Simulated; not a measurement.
# TiF6Sc, r2SCAN +U: a self-consistent calculation at fixed positions

Program: an electronic-structure code (development build), plane waves with its own PAW datasets. The cell is a known structure type with other elements put in, then strained and with its atoms displaced. It was generated, and needn't be a real material.

## Input

Lengths are in Å, energies in eV and positions fractional. Keys for the starting density, mixing and convergence are left out.

```yaml
crystal:
  lattice:
    - [-0.006544, 4.090544, 4.106197]
    - [4.15466, 0.014508, 4.085144]
    - [4.217078, 4.13191, -0.047909]
  atoms:
    - { symbol: Ti, position: [0.490995, 0.504277, 0.529225] }
    - { symbol: F, position: [0.283454, 0.256725, 0.739849] }
    - { symbol: F, position: [0.752411, 0.80073, 0.242645] }
    - { symbol: F, position: [0.727876, 0.249938, 0.207667] }
    - { symbol: F, position: [0.214897, 0.791999, 0.781541] }
    - { symbol: F, position: [0.298833, 0.730376, 0.225449] }
    - { symbol: F, position: [0.788932, 0.215564, 0.741234] }
    - { symbol: Sc, position: [0.066501, 0.990835, 0.995642] }
kpoints:
  mp_grid: { grid: [4, 4, 4], shift: [0.0, 0.5, 0.0] }
magnetization:
  spin_polarized: false
scf:
  occupations: { method: fermi_dirac }
  lower_state_search: "off"
hamiltonian:
  pseudopotentials: { kind: paw }
  xc: r2scan
  hubbard:
    projectors: all-electron-ortho-atomic
    sites: [{ species: Ti, l: d, u: 1.85, j: 0.93 }]
basis:
  ecutwfc: 500
```

## Result

- Free energy: -9513.5989 eV per cell, -1189.1999 eV per atom (its zero depends on the PAW datasets)
- Energy extrapolated to zero smearing: -9513.4771 eV per cell
- Valence electrons: 65
- k-points at the start of the run: 32
- Spin: not polarised

Electrons near each atom are the smooth valence density's integral over a sphere (radii in Å: Ti 1.40, F 0.96, Sc 1.40). The spheres may overlap, only waves up to 11 Å⁻¹ are summed, and the values aren't ionic charges.

| Atom | Electrons |
|---|---|
| Ti 1 | 10.65 |
| F 2 | 6.79 |
| F 3 | 6.71 |
| F 4 | 6.71 |
| F 5 | 6.82 |
| F 6 | 6.78 |
| F 7 | 6.71 |
| Sc 8 | 10.52 |

Eigenvalues of the Hubbard occupation matrices (for one spin):

- Ti 1 3d: 0.12 0.13 0.18 0.27 0.30

Long-wave Fourier components of the smooth valence density, as its integral over the cell times exp(-iG·r), in electrons:

| h k l | d, Å | Re | Im |
|---|---|---|---|
| 0 0 1 | 4.835 | 2.75 | 1.91 |
| 1 0 0 | 4.771 | -2.74 | -3.20 |
| 1 1 1 | 4.761 | 3.16 | -1.02 |
| 0 1 0 | 4.740 | 3.11 | 0.22 |
| 0 1 1 | 4.188 | 28.7 | 1.88 |
| 1 1 0 | 4.119 | 28.5 | 0.52 |
| 1 0 1 | 4.104 | 27.6 | 0.09 |
| 1 0 -1 | 2.961 | 1.29 | -4.73 |
| 1 1 2 | 2.951 | 3.05 | -8.42 |
| 0 1 -1 | 2.917 | 2.31 | 1.35 |
| 1 2 1 | 2.913 | 3.83 | 3.76 |
| 1 -1 0 | 2.912 | 2.81 | -0.12 |
| 2 1 1 | 2.898 | 0.80 | 4.53 |
| 0 1 2 | 2.540 | -7.08 | 3.68 |

This state isn't known to be the ground state.
